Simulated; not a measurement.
# Y5Pd4P4, PBE: a self-consistent calculation at fixed positions

Program: an electronic-structure code (development build), plane waves with its own PAW datasets. The cell is a known structure type with other elements put in, then strained and with its atoms displaced. It was generated, and needn't be a real material.

## Input

Lengths are in Å, energies in eV and positions fractional. Keys for the starting density, mixing and convergence are left out.

```yaml
crystal:
  lattice:
    - [0.037668, 0.031283, 3.956007]
    - [5.429305, -5.385846, 1.987049]
    - [5.595769, 5.589979, -1.880317]
  atoms:
    - { symbol: "Y", position: [0.00059, 0.998248, 0.001595] }
    - { symbol: "Y", position: [0.382864, 0.929004, 0.685517] }
    - { symbol: "Y", position: [0.299579, 0.311637, 0.934599] }
    - { symbol: "Y", position: [0.624177, 0.068634, 0.312524] }
    - { symbol: "Y", position: [0.69367, 0.687782, 0.066652] }
    - { symbol: Pd, position: [0.118271, 0.290651, 0.517441] }
    - { symbol: Pd, position: [0.412248, 0.487247, 0.295124] }
    - { symbol: Pd, position: [0.890312, 0.705001, 0.483526] }
    - { symbol: Pd, position: [0.594706, 0.517519, 0.708549] }
    - { symbol: P, position: [0.235043, 0.813762, 0.302621] }
    - { symbol: P, position: [0.062263, 0.696794, 0.810331] }
    - { symbol: P, position: [0.768464, 0.176083, 0.697994] }
    - { symbol: P, position: [0.938234, 0.304892, 0.177418] }
kpoints:
  mp_grid: { grid: [5, 3, 3], shift: [0.0, 0.5, 0.0] }
magnetization:
  spin_polarized: false
scf:
  occupations: { method: fermi_dirac }
  lower_state_search: "off"
hamiltonian:
  pseudopotentials: { kind: paw }
  xc: pbe
basis:
  ecutwfc: 420
```

## Result

- Free energy: -50170.4868 eV per cell, -3859.2682 eV per atom (its zero depends on the PAW datasets)
- Energy extrapolated to zero smearing: -50170.3652 eV per cell
- Valence electrons: 147
- k-points at the start of the run: 23
- Spin: not polarised

Electrons near each atom are the smooth valence density's integral over a sphere (radii in Å: Y 1.40, Pd 1.40, P 1.39). The spheres may overlap, only waves up to 11 Å⁻¹ are summed, and the values aren't ionic charges.

| Atom | Electrons |
|---|---|
| Y 1 | 9.26 |
| Y 2 | 9.04 |
| Y 3 | 9.02 |
| Y 4 | 9.01 |
| Y 5 | 9.01 |
| Pd 6 | 17.26 |
| Pd 7 | 17.31 |
| Pd 8 | 17.30 |
| Pd 9 | 17.31 |
| P 10 | 4.79 |
| P 11 | 4.78 |
| P 12 | 4.75 |
| P 13 | 4.75 |

Long-wave Fourier components of the smooth valence density, as its integral over the cell times exp(-iG·r), in electrons:

| h k l | d, Å | Re | Im |
|---|---|---|---|
| 0 0 1 | 7.932 | -21.9 | 0.14 |
| 0 1 0 | 7.645 | -21.8 | 0.73 |
| 0 1 1 | 5.509 | 11.4 | -0.27 |
| 0 1 -1 | 5.500 | 11.4 | -0.35 |
| 0 0 2 | 3.966 | 1.75 | -0.24 |
| 0 2 0 | 3.823 | 1.46 | -1.37 |
| 1 1 0 | 3.745 | -4.12 | -0.50 |
| 1 0 0 | 3.740 | -4.09 | 0.03 |
| 1 1 -1 | 3.704 | -4.43 | 0.27 |
| 1 0 -1 | 3.700 | -3.94 | 0.23 |
| 0 1 2 | 3.523 | 12.2 | -1.48 |
| 0 1 -2 | 3.518 | 7.92 | -0.06 |
| 0 2 1 | 3.446 | 7.10 | 0.73 |
| 0 2 -1 | 3.441 | 12.6 | 1.17 |

This state isn't known to be the ground state.
